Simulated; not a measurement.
# Ba2O6TbP, LDA: a self-consistent calculation at fixed positions

Program: an electronic-structure code (development build), plane waves with its own PAW datasets. The cell is a known structure type with other elements put in, at an estimated volume. It was generated, and needn't be a real material.

## Input

Lengths are in Å, energies in eV and positions fractional. Keys for the starting density, mixing and convergence are left out.

```yaml
crystal:
  lattice:
    - [0.0, 4.172133, 4.172133]
    - [4.172133, 0.0, 4.172133]
    - [4.172133, 4.172133, 0.0]
  atoms:
    - { symbol: Ba, position: [0.25, 0.25, 0.25] }
    - { symbol: Ba, position: [0.75, 0.75, 0.75] }
    - { symbol: O, position: [0.765, 0.235, 0.235] }
    - { symbol: O, position: [0.235, 0.765, 0.235] }
    - { symbol: O, position: [0.235, 0.765, 0.765] }
    - { symbol: O, position: [0.765, 0.235, 0.765] }
    - { symbol: O, position: [0.235, 0.235, 0.765] }
    - { symbol: O, position: [0.765, 0.765, 0.235] }
    - { symbol: Tb, position: [0.5, 0.5, 0.5] }
    - { symbol: P, position: [0.0, 0.0, 0.0] }
kpoints:
  mp_grid: { grid: [4, 4, 4], shift: [0.0, 0.0, 0.0] }
magnetization:
  spin_polarized: false
scf:
  occupations: { method: methfessel_paxton, width: 0.1072 }
  lower_state_search: "off"
hamiltonian:
  pseudopotentials: { kind: paw }
  xc: lda
basis:
  ecutwfc: 420
```

## Result

- Free energy: -25355.9647 eV per cell, -2535.5965 eV per atom (its zero depends on the PAW datasets)
- Energy extrapolated to zero smearing: -25355.9406 eV per cell
- Valence electrons: 80
- k-points at the start of the run: 8
- Spin: not polarised

Electrons near each atom are the smooth valence density's integral over a sphere (radii in Å: Ba 1.40, O 0.95, Tb 1.40, P 1.39). The spheres may overlap, only waves up to 11 Å⁻¹ are summed, and the values aren't ionic charges.

| Atom | Electrons |
|---|---|
| Ba 1 | 7.35 |
| Ba 2 | 7.35 |
| O 3 | 5.60 |
| O 4 | 5.60 |
| O 5 | 5.60 |
| O 6 | 5.60 |
| O 7 | 5.60 |
| O 8 | 5.60 |
| Tb 9 | 17.21 |
| P 10 | 5.17 |

Long-wave Fourier components of the smooth valence density, as its integral over the cell times exp(-iG·r), in electrons:

| h k l | d, Å | Re | Im |
|---|---|---|---|
| 0 0 1 | 4.818 | -9.04 | 0.00 |
| 0 1 0 | 4.818 | -9.04 | 0.00 |
| 1 0 0 | 4.818 | -9.04 | 0.00 |
| 1 1 1 | 4.818 | -9.04 | 0.00 |
| 0 1 1 | 4.172 | 16.5 | 0.00 |
| 1 0 1 | 4.172 | 16.5 | 0.00 |
| 1 1 0 | 4.172 | 16.5 | 0.00 |
| 1 2 1 | 2.950 | 10.9 | 0.00 |
| 2 1 1 | 2.950 | 10.9 | 0.00 |
| 0 1 -1 | 2.950 | 10.9 | 0.00 |
| 1 0 -1 | 2.950 | 10.9 | 0.00 |
| 1 1 2 | 2.950 | 10.9 | 0.00 |
| 1 -1 0 | 2.950 | 10.9 | 0.00 |
| 0 1 2 | 2.516 | -9.80 | 0.00 |

This state isn't known to be the ground state.
